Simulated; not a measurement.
# Dy2Li2P2, PBE +U: a self-consistent calculation at fixed positions

Program: an electronic-structure code (development build), plane waves with its own PAW datasets. The cell is a known structure type with other elements put in, at an estimated volume. It was generated, and needn't be a real material.

## Input

Lengths are in Å, energies in eV and positions fractional. Keys for the starting density, mixing and convergence are left out.

```yaml
crystal:
  lattice:
    - [3.96937008, 0.0, 0.0]
    - [0.0, 3.96937008, 0.0]
    - [0.0, 0.0, 6.60270859]
  atoms:
    - { symbol: Dy, position: [0.25, 0.25, 0.723], spin: 5.0 }
    - { symbol: Dy, position: [0.75, 0.75, 0.277], spin: -5.0 }
    - { symbol: Li, position: [0.25, 0.25, 0.151], spin: 0.0 }
    - { symbol: Li, position: [0.75, 0.75, 0.849], spin: 0.0 }
    - { symbol: P, position: [0.75, 0.25, 0.5], spin: 0.0 }
    - { symbol: P, position: [0.25, 0.75, 0.5], spin: 0.0 }
kpoints:
  mp_grid: { grid: [5, 5, 3], shift: [0.5, 0.5, 0.5] }
magnetization:
  spin_polarized: true
scf:
  occupations: { method: fermi_dirac }
hamiltonian:
  pseudopotentials: { kind: paw }
  xc: pbe
  hubbard:
    projectors: all-electron-ortho-atomic
    sites: [{ species: Dy, l: f, u: 6.63, j: 0.97 }]
basis:
  ecutwfc: 420
```

## Result

- Free energy: -23130.7426 eV per cell, -3855.1238 eV per atom (its zero depends on the PAW datasets)
- Energy extrapolated to zero smearing: -23130.6952 eV per cell
- Valence electrons: 56
- k-points at the start of the run: 38 (the crystal's symmetry wasn't imposed)
- Spin: collinear
- Total spin moment of the cell: about 0.0 μB

Electrons near each atom are the smooth valence density's integral over a sphere (radii in Å: Dy 1.40, Li 1.40, P 1.39). The spheres may overlap, only waves up to 11 Å⁻¹ are summed, and the values aren't ionic charges. The spin moments are the program's own, from other spheres that don't overlap.

| Atom | Electrons | Spin moment, μB |
|---|---|---|
| Dy 1 | 18.48 | 4.02 |
| Dy 2 | 18.48 | -4.02 |
| Li 3 | 2.67 | -0.01 |
| Li 4 | 2.67 | 0.01 |
| P 5 | 5.00 | -0.01 |
| P 6 | 5.00 | 0.01 |

Long-wave Fourier components of the smooth valence density, as its integral over the cell times exp(-iG·r), in electrons:

| h k l | d, Å | Re | Im |
|---|---|---|---|
| 0 0 1 | 6.603 | -11.2 | 0.00 |
| 0 1 1 | 3.402 | 24.2 | 0.00 |
| 0 1 -1 | 3.402 | -24.2 | 0.00 |
| 1 0 1 | 3.402 | 24.2 | 0.00 |
| 1 0 -1 | 3.402 | -24.2 | 0.00 |
| 0 0 2 | 3.301 | -22.4 | 0.00 |
| 1 1 0 | 2.807 | -24.5 | 0.00 |
| 1 -1 0 | 2.807 | 24.5 | 0.00 |
| 1 1 1 | 2.583 | -0.50 | 0.00 |
| 1 1 -1 | 2.583 | -0.50 | 0.00 |
| 1 -1 1 | 2.583 | 0.50 | 0.00 |
| 1 -1 -1 | 2.583 | 0.50 | 0.00 |
| 0 1 2 | 2.538 | -10.6 | 0.00 |
| 0 1 -2 | 2.538 | 10.6 | 0.00 |

This state isn't known to be the ground state. An open f shell has many self-consistent states, and a run often ends in a higher one.
